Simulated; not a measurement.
# La2Au2Sn2, PBE: a self-consistent calculation at fixed positions

Program: an electronic-structure code (development build), plane waves with its own PAW datasets. The cell is a known structure type with other elements put in, then strained and with its atoms displaced. It was generated, and needn't be a real material.

## Input

Lengths are in Å, energies in eV and positions fractional. Keys for the starting density, mixing and convergence are left out.

```yaml
crystal:
  lattice:
    - [4.554841, -0.004807, -0.008458]
    - [-2.281584, 3.950629, 0.007]
    - [-0.015469, 0.005852, 8.352286]
  atoms:
    - { symbol: La, position: [0.913455, 0.990462, 0.990314] }
    - { symbol: La, position: [0.0122, 0.968102, 0.500935] }
    - { symbol: Au, position: [0.328492, 0.700131, 0.234924] }
    - { symbol: Au, position: [0.691669, 0.390524, 0.739516] }
    - { symbol: Sn, position: [0.315286, 0.571467, 0.740315] }
    - { symbol: Sn, position: [0.6429, 0.302338, 0.346516] }
kpoints:
  mp_grid: { grid: [5, 5, 2], shift: [0.0, 0.0, 0.0] }
magnetization:
  spin_polarized: false
scf:
  occupations: { method: cold, width: 0.0118 }
  lower_state_search: "off"
hamiltonian:
  pseudopotentials: { kind: paw }
  xc: pbe
basis:
  ecutwfc: 420
```

## Result

- Free energy: -50848.7330 eV per cell, -8474.7888 eV per atom (its zero depends on the PAW datasets)
- Energy extrapolated to zero smearing: -50848.7329 eV per cell
- Valence electrons: 88
- k-points at the start of the run: 26
- Spin: not polarised

Electrons near each atom are the smooth valence density's integral over a sphere (radii in Å: La 1.40, Au 1.40, Sn 1.40). The spheres may overlap, only waves up to 11 Å⁻¹ are summed, and the values aren't ionic charges.

| Atom | Electrons |
|---|---|
| La 1 | 8.17 |
| La 2 | 8.40 |
| Au 3 | 17.93 |
| Au 4 | 18.26 |
| Sn 5 | 12.84 |
| Sn 6 | 12.56 |

Long-wave Fourier components of the smooth valence density, as the integral over the cell of the density times exp(-iG·r), in electrons:

| h k l | d, Å | Re | Im |
|---|---|---|---|
| 0 0 1 | 8.352 | -7.70 | 2.91 |
| 0 0 2 | 4.176 | -30.4 | 4.47 |
| 1 -1 0 | 3.949 | -9.29 | -0.50 |
| 0 1 0 | 3.948 | -16.0 | 0.99 |
| 1 0 0 | 3.942 | -11.2 | 1.92 |
| 1 -1 -1 | 3.575 | -4.47 | 0.46 |
| 0 1 1 | 3.571 | 12.3 | -5.91 |
| 1 0 -1 | 3.568 | 12.3 | -5.45 |
| 0 1 -1 | 3.568 | -7.26 | 17.7 |
| 1 -1 1 | 3.565 | 8.10 | 18.6 |
| 1 0 1 | 3.561 | -7.29 | 0.30 |
| 1 -1 -2 | 2.875 | 12.6 | -0.55 |
| 0 1 2 | 2.871 | 35.5 | -2.66 |
| 1 0 -2 | 2.870 | 28.1 | 8.20 |

This state isn't known to be the ground state.
